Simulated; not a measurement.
# Lu4Pd4Pb2, a composed functional: a self-consistent calculation at fixed positions

Program: an electronic-structure code (development build), plane waves with its own PAW datasets. The cell is a known structure type with other elements put in, at an estimated volume. It was generated, and needn't be a real material.

## Input

Lengths are in Å, energies in eV and positions fractional. Keys for the starting density, mixing and convergence are left out.

```yaml
crystal:
  lattice:
    - [7.602947, 0.0, 0.0]
    - [0.0, 7.602947, 0.0]
    - [0.0, 0.0, 3.618176]
  atoms:
    - { symbol: Lu, position: [0.1744, 0.6744, 0.5] }
    - { symbol: Lu, position: [0.3256, 0.1744, 0.5] }
    - { symbol: Lu, position: [0.8256, 0.3256, 0.5] }
    - { symbol: Lu, position: [0.6744, 0.8256, 0.5] }
    - { symbol: Pd, position: [0.3763, 0.8763, 0.0] }
    - { symbol: Pd, position: [0.1237, 0.3763, 0.0] }
    - { symbol: Pd, position: [0.6237, 0.1237, 0.0] }
    - { symbol: Pd, position: [0.8763, 0.6237, 0.0] }
    - { symbol: Pb, position: [0.0, 0.0, 0.0] }
    - { symbol: Pb, position: [0.5, 0.5, 0.0] }
kpoints:
  mp_grid: { grid: [3, 3, 5], shift: [0.5, 0.5, 0.5] }
magnetization:
  spin_polarized: false
scf:
  occupations: { method: fermi_dirac }
  lower_state_search: "off"
hamiltonian:
  pseudopotentials: { kind: paw }
  xc: { exchange: slater, correlation: lyp }
basis:
  ecutwfc: 420
```

## Result

- Free energy: -107743.9261 eV per cell, -10774.3926 eV per atom (its zero depends on the PAW datasets)
- Energy extrapolated to zero smearing: -107743.8513 eV per cell
- Valence electrons: 200
- k-points at the start of the run: 9
- Spin: not polarised

Electrons near each atom are the smooth valence density's integral over a sphere (radii in Å: Lu 1.40, Pd 1.40, Pb 1.40). The spheres may overlap, only waves up to 11 Å⁻¹ are summed, and the values aren't ionic charges.

| Atom | Electrons |
|---|---|
| Lu 1 | 22.94 |
| Lu 2 | 22.94 |
| Lu 3 | 22.94 |
| Lu 4 | 22.94 |
| Pd 5 | 17.43 |
| Pd 6 | 17.43 |
| Pd 7 | 17.43 |
| Pd 8 | 17.43 |
| Pb 9 | 12.15 |
| Pb 10 | 12.15 |

Long-wave Fourier components of the smooth valence density, as its integral over the cell times exp(-iG·r), in electrons:

| h k l | d, Å | Re | Im |
|---|---|---|---|
| 1 1 0 | 5.376 | -27.5 | 0.00 |
| 1 -1 0 | 5.376 | -27.5 | 0.00 |
| 0 2 0 | 3.801 | -25.6 | 0.00 |
| 2 0 0 | 3.801 | -25.6 | 0.00 |
| 0 0 1 | 3.618 | -4.79 | 0.00 |
| 1 2 0 | 3.400 | -17.4 | 0.00 |
| 1 -2 0 | 3.400 | 17.4 | 0.00 |
| 2 1 0 | 3.400 | 17.4 | 0.00 |
| 2 -1 0 | 3.400 | -17.4 | 0.00 |
| 1 1 1 | 3.002 | 5.70 | 0.00 |
| 1 1 -1 | 3.002 | 5.70 | 0.00 |
| 1 -1 1 | 3.002 | 5.70 | 0.00 |
| 1 -1 -1 | 3.002 | 5.70 | 0.00 |
| 2 2 0 | 2.688 | 35.0 | 0.00 |

This state isn't known to be the ground state.
